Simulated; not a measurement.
# Hf2Te2In2, r2SCAN +U: a self-consistent calculation at fixed positions

Program: an electronic-structure code (development build), plane waves with its own PAW datasets. The cell is a known structure type with other elements put in, at an estimated volume. It was generated, and needn't be a real material.

## Input

Lengths are in Å, energies in eV and positions fractional. Keys for the starting density, mixing and convergence are left out.

```yaml
crystal:
  lattice:
    - [3.992475, 0.0, 0.0]
    - [0.0, 3.992475, 0.0]
    - [0.0, 0.0, 8.769002]
  atoms:
    - { symbol: Hf, position: [0.0, 0.5, 0.241] }
    - { symbol: Hf, position: [0.5, 0.0, 0.759] }
    - { symbol: Te, position: [0.0, 0.5, 0.62] }
    - { symbol: Te, position: [0.5, 0.0, 0.38] }
    - { symbol: In, position: [0.0, 0.0, 0.0] }
    - { symbol: In, position: [0.5, 0.5, 0.0] }
kpoints:
  mp_grid: { grid: [5, 5, 2], shift: [0.0, 0.0, 0.5] }
magnetization:
  spin_polarized: false
scf:
  occupations: { method: fermi_dirac, width: 0.0867 }
  lower_state_search: "off"
hamiltonian:
  pseudopotentials: { kind: paw }
  xc: r2scan
  hubbard:
    projectors: all-electron-ortho-atomic
    sites: [{ species: Te, l: p, u_eff: 2.74 }]
basis:
  ecutwfc: 500
```

## Result

- Free energy: -56678.3483 eV per cell, -9446.3914 eV per atom (its zero depends on the PAW datasets)
- Energy extrapolated to zero smearing: -56678.3016 eV per cell
- Valence electrons: 110
- k-points at the start of the run: 6
- Spin: not polarised

Electrons near each atom are the smooth valence density's integral over a sphere (radii in Å: Hf 1.40, Te 1.40, In 1.40). The spheres may overlap, only waves up to 11 Å⁻¹ are summed, and the values aren't ionic charges.

| Atom | Electrons |
|---|---|
| Hf 1 | 23.83 |
| Hf 2 | 23.83 |
| Te 3 | 14.22 |
| Te 4 | 14.22 |
| In 5 | 11.84 |
| In 6 | 11.84 |

Eigenvalues of the Hubbard occupation matrices (for one spin):

- Te 3 5p: 0.72 0.74 0.74
- Te 4 5p: 0.72 0.74 0.74

Long-wave Fourier components of the smooth valence density, as its integral over the cell times exp(-iG·r), in electrons:

| h k l | d, Å | Re | Im |
|---|---|---|---|
| 0 0 1 | 8.769 | 5.21 | 0.00 |
| 0 0 2 | 4.385 | -20.5 | 0.00 |
| 0 1 1 | 3.634 | 0.00 | 23.6 |
| 0 1 -1 | 3.634 | 0.00 | -23.6 |
| 1 0 1 | 3.634 | 0.00 | -23.6 |
| 1 0 -1 | 3.634 | 0.00 | 23.6 |
| 0 1 2 | 2.952 | 0.00 | 22.5 |
| 0 1 -2 | 2.952 | 0.00 | -22.5 |
| 1 0 2 | 2.952 | 0.00 | -22.5 |
| 1 0 -2 | 2.952 | 0.00 | 22.5 |
| 0 0 3 | 2.923 | 20.5 | 0.00 |
| 1 1 0 | 2.823 | -36.6 | 0.00 |
| 1 -1 0 | 2.823 | -36.6 | 0.00 |
| 1 1 1 | 2.687 | 24.2 | 0.00 |

This state isn't known to be the ground state.
